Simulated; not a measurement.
# IF4, r2SCAN: a self-consistent calculation at fixed positions

Program: an electronic-structure code (development build), plane waves with its own PAW datasets. The system is an isolated atom, molecule or cluster in a periodic box.

## Input

Lengths are in Å, energies in eV and positions fractional. Keys for the starting density, mixing and convergence are left out.

```yaml
crystal:
  lattice:
    - [15.393122, 0.0, 0.0]
    - [0.0, 15.393122, 0.0]
    - [0.0, 0.0, 15.393122]
  atoms:
    - { symbol: I, position: [0.5, 0.5, 0.5] }
    - { symbol: F, position: [0.629112062, 0.5, 0.5] }
    - { symbol: F, position: [0.5, 0.629112062, 0.5] }
    - { symbol: F, position: [0.370887938, 0.5, 0.5] }
    - { symbol: F, position: [0.5, 0.370887938, 0.5] }
kpoints:
  mp_grid: { grid: [1, 1, 1], shift: [0.0, 0.0, 0.0] }
magnetization:
  spin_polarized: false
scf:
  occupations: { method: cold, width: 0.0336 }
  lower_state_search: "off"
hamiltonian:
  pseudopotentials: { kind: paw }
  xc: r2scan
total_charge: 1
basis:
  ecutwfc: 500
```

## Result

- Free energy: -10751.0852 eV per cell, -2150.2170 eV per atom (its zero depends on the PAW datasets)
- Energy extrapolated to zero smearing: -10751.0852 eV per cell
- Valence electrons: 44
- k-points at the start of the run: 1
- Spin: not polarised

Electrons near each atom are the smooth valence density's integral over a sphere (radii in Å: I 1.40, F 0.96). The spheres may overlap, only waves up to 11 Å⁻¹ are summed, and the values aren't ionic charges.

| Atom | Electrons |
|---|---|
| I 1 | 14.95 |
| F 2 | 6.58 |
| F 3 | 6.58 |
| F 4 | 6.58 |
| F 5 | 6.58 |

Long-wave Fourier components of the smooth valence density, as its integral over the cell times exp(-iG·r), in electrons:

| h k l | d, Å | Re | Im |
|---|---|---|---|
| 0 0 1 | 15.393 | -43.4 | 0.00 |
| 0 1 0 | 15.393 | -39.0 | 0.00 |
| 1 0 0 | 15.393 | -39.0 | 0.00 |
| 0 1 1 | 10.885 | 38.4 | 0.00 |
| 0 1 -1 | 10.885 | 38.4 | 0.00 |
| 1 0 1 | 10.885 | 38.4 | 0.00 |
| 1 0 -1 | 10.885 | 38.4 | 0.00 |
| 1 1 0 | 10.885 | 34.1 | 0.00 |
| 1 -1 0 | 10.885 | 34.1 | 0.00 |
| 1 1 1 | 8.887 | -33.6 | 0.00 |
| 1 1 -1 | 8.887 | -33.6 | 0.00 |
| 1 -1 1 | 8.887 | -33.6 | 0.00 |
| 1 -1 -1 | 8.887 | -33.6 | 0.00 |
| 0 0 2 | 7.697 | 41.6 | 0.00 |

This state isn't known to be the ground state.
